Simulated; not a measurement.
# Pt3Ce3Mg3, PBE: a self-consistent calculation at fixed positions

Program: an electronic-structure code (development build), plane waves with its own PAW datasets. The cell is strained, with displaced atoms. It was generated, and needn't be a real material.

## Input

Lengths are in Å, energies in eV and positions fractional. Keys for the starting density, mixing and convergence are left out.

```yaml
crystal:
  lattice:
    - [7.670341, 0.054981, -0.001081]
    - [-3.787555, 6.691674, 0.071379]
    - [-0.000593, 0.044832, 4.193166]
  atoms:
    - { symbol: Pt, position: [0.997957, 0.991262, 0.02038] }
    - { symbol: Ce, position: [0.408397, 0.002752, 0.956902] }
    - { symbol: Ce, position: [0.607852, 0.594817, 0.006704] }
    - { symbol: Ce, position: [0.992529, 0.386848, 0.963616] }
    - { symbol: Mg, position: [0.747099, 0.971497, 0.498066] }
    - { symbol: Mg, position: [0.223946, 0.226057, 0.448637] }
    - { symbol: Mg, position: [0.003783, 0.762838, 0.518888] }
    - { symbol: Pt, position: [0.65505, 0.319667, 0.52989] }
    - { symbol: Pt, position: [0.289237, 0.638282, 0.570588] }
kpoints:
  mp_grid: { grid: [3, 3, 4], shift: [0.0, 0.0, 0.0] }
magnetization:
  spin_polarized: false
scf:
  occupations: { method: fermi_dirac }
  lower_state_search: "off"
hamiltonian:
  pseudopotentials: { kind: paw }
  xc: pbe
basis:
  ecutwfc: 420
```

## Result

- Free energy: -63074.0598 eV per cell, -7008.2289 eV per atom (its zero depends on the PAW datasets)
- Energy extrapolated to zero smearing: -63073.6828 eV per cell
- Valence electrons: 120
- k-points at the start of the run: 19
- Spin: not polarised

Electrons near each atom are the smooth valence density's integral over a sphere (radii in Å: Pt 1.40, Ce 1.40, Mg 1.40). The spheres may overlap, only waves up to 11 Å⁻¹ are summed, and the values aren't ionic charges.

| Atom | Electrons |
|---|---|
| Pt 1 | 17.04 |
| Ce 2 | 9.32 |
| Ce 3 | 9.28 |
| Ce 4 | 9.36 |
| Mg 5 | 9.02 |
| Mg 6 | 9.07 |
| Mg 7 | 9.07 |
| Pt 8 | 16.94 |
| Pt 9 | 16.96 |

Long-wave Fourier components of the smooth valence density, as its integral over the cell times exp(-iG·r), in electrons:

| h k l | d, Å | Re | Im |
|---|---|---|---|
| 0 1 0 | 6.718 | 4.29 | -0.77 |
| 1 0 0 | 6.702 | 7.66 | -0.96 |
| 1 -1 0 | 6.620 | 3.61 | -1.67 |
| 0 0 1 | 4.192 | -15.5 | 8.33 |
| 1 1 0 | 3.892 | 21.6 | 7.90 |
| 1 -2 0 | 3.844 | 25.6 | -2.66 |
| 2 -1 0 | 3.835 | 25.0 | 4.83 |
| 0 1 1 | 3.591 | 8.12 | -4.89 |
| 1 0 1 | 3.571 | 11.9 | -2.08 |
| 1 -1 -1 | 3.559 | 14.4 | 11.7 |
| 1 0 -1 | 3.538 | 7.89 | 5.03 |
| 1 -1 1 | 3.525 | 11.6 | -10.2 |
| 0 1 -1 | 3.523 | 16.3 | 6.60 |
| 0 2 0 | 3.359 | 3.00 | 0.43 |

This state isn't known to be the ground state.
